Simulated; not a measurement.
# Sm3Ge4Li4, PBE: a self-consistent calculation at fixed positions

Program: an electronic-structure code (development build), plane waves with its own PAW datasets. The cell is disordered. It was generated, and needn't be a real material.

## Input

Lengths are in Å, energies in eV and positions fractional. Keys for the starting density, mixing and convergence are left out.

```yaml
crystal:
  lattice:
    - [5.539673, 0.703474, 1.494574]
    - [0.574326, 7.238713, 1.298573]
    - [0.400431, 0.839459, 6.229065]
  atoms:
    - { symbol: Sm, position: [0.977506, 0.185053, 0.918857] }
    - { symbol: Sm, position: [0.843353, 0.930009, 0.489419] }
    - { symbol: Sm, position: [0.86256, 0.723844, 0.051911] }
    - { symbol: Ge, position: [0.470864, 0.088089, 0.226291] }
    - { symbol: Ge, position: [0.433995, 0.750345, 0.856854] }
    - { symbol: Ge, position: [0.528444, 0.433596, 0.11926] }
    - { symbol: Ge, position: [0.428566, 0.250145, 0.53008] }
    - { symbol: Li, position: [0.28247, 0.502879, 0.75742] }
    - { symbol: Li, position: [0.997378, 0.320825, 0.317465] }
    - { symbol: Li, position: [0.747849, 0.524438, 0.608199] }
    - { symbol: Li, position: [0.335891, 0.694855, 0.33214] }
kpoints:
  mp_grid: { grid: [4, 3, 3], shift: [0.0, 0.0, 0.5] }
magnetization:
  spin_polarized: false
scf:
  occupations: { method: fermi_dirac }
  lower_state_search: "off"
hamiltonian:
  pseudopotentials: { kind: paw }
  xc: pbe
basis:
  ecutwfc: 420
```

## Result

- Free energy: -42719.1871 eV per cell, -3883.5625 eV per atom (its zero depends on the PAW datasets)
- Energy extrapolated to zero smearing: -42717.9818 eV per cell
- Valence electrons: 116
- k-points at the start of the run: 19
- Spin: not polarised

Electrons near each atom are the smooth valence density's integral over a sphere (radii in Å: Sm 1.40, Ge 1.40, Li 1.40). The spheres may overlap, only waves up to 11 Å⁻¹ are summed, and the values aren't ionic charges.

| Atom | Electrons |
|---|---|
| Sm 1 | 13.76 |
| Sm 2 | 13.79 |
| Sm 3 | 13.79 |
| Ge 4 | 12.96 |
| Ge 5 | 12.95 |
| Ge 6 | 13.14 |
| Ge 7 | 13.02 |
| Li 8 | 2.88 |
| Li 9 | 2.72 |
| Li 10 | 2.74 |
| Li 11 | 2.74 |

Long-wave Fourier components of the smooth valence density, as its integral over the cell times exp(-iG·r), in electrons:

| h k l | d, Å | Re | Im |
|---|---|---|---|
| 0 1 0 | 6.932 | 7.74 | -4.53 |
| 0 0 1 | 5.748 | 13.2 | -7.71 |
| 1 0 0 | 5.388 | -17.8 | 9.88 |
| 0 1 1 | 5.099 | -20.1 | 8.17 |
| 1 0 1 | 4.631 | 10.1 | 12.6 |
| 1 1 1 | 4.629 | 25.5 | -15.2 |
| 1 1 0 | 4.607 | -0.75 | 12.0 |
| 1 -1 0 | 3.971 | 18.8 | -2.10 |
| 0 1 -1 | 3.962 | -4.19 | 12.5 |
| 1 0 -1 | 3.475 | -2.05 | -6.56 |
| 0 2 0 | 3.466 | -17.9 | -4.73 |
| 1 -1 1 | 3.367 | -22.1 | 6.36 |
| 0 2 1 | 3.366 | -11.4 | -26.2 |
| 1 2 1 | 3.365 | -10.2 | -11.7 |

This state isn't known to be the ground state.
